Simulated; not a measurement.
# Al, a composed functional: a self-consistent calculation at fixed positions

Program: an electronic-structure code (development build), plane waves with its own PAW datasets. The cell matches entry 1502689 of the Crystallography Open Database, at 0.984 times its volume per atom.

## Input

Lengths are in Å, energies in eV and positions fractional. Keys for the starting density, mixing and convergence are left out.

```yaml
crystal:
  lattice:
    - [0.0, 2.005787, 2.005787]
    - [2.005787, 0.0, 2.005787]
    - [2.005787, 2.005787, 0.0]
  atoms:
    - { symbol: Al, position: [0.0, 0.0, 0.0] }
kpoints:
  mp_grid: { grid: [5, 5, 5], shift: [0, 0, 0] }
magnetization:
  spin_polarized: false
scf:
  occupations: { method: gaussian, width: 0.0713 }
hamiltonian:
  pseudopotentials: { kind: paw }
  xc:
    exchange: pbe
    correlation: pbe
    exx: { coeff: 0.389, omega: 0.213 }
basis:
  ecutwfc: 420
```

## Result

The hybrid ran on the mesh above. Its free energy and density were then corrected to a 8×8×8 mesh, by adding the change that a PBE run showed between the two meshes.

- Free energy: -538.0224 eV per cell, -538.0224 eV per atom (its zero depends on the PAW datasets)
- Valence electrons: 3
- k-points at the start of the run: 10
- Spin: not polarised

Electrons near each atom are the smooth valence density's integral over a sphere (radii in Å: Al 1.40). The spheres may overlap, only waves up to 11 Å⁻¹ are summed, and the values aren't ionic charges.

| Atom | Electrons |
|---|---|
| Al 1 | 2.17 |

Long-wave Fourier components of the smooth valence density, as its integral over the cell times exp(-iG·r), in electrons:

| h k l | d, Å | Re | Im |
|---|---|---|---|
| 0 1 1 | 2.006 | -0.17 | 0.00 |
| 1 0 1 | 2.006 | -0.17 | 0.00 |
| 1 1 0 | 2.006 | -0.17 | 0.00 |
| 0 1 -1 | 1.418 | -0.08 | 0.00 |
| 1 0 -1 | 1.418 | -0.08 | 0.00 |
| 1 1 2 | 1.418 | -0.08 | 0.00 |
| 1 2 1 | 1.418 | -0.08 | 0.00 |
| 1 -1 0 | 1.418 | -0.08 | 0.00 |
| 2 1 1 | 1.418 | -0.08 | 0.00 |
| 0 1 2 | 1.210 | -0.04 | 0.00 |
| 0 2 1 | 1.210 | -0.04 | 0.00 |
| 1 0 2 | 1.210 | -0.04 | 0.00 |
| 1 1 -1 | 1.210 | -0.04 | 0.00 |
| 1 2 0 | 1.210 | -0.04 | 0.00 |

This state isn't known to be the ground state.
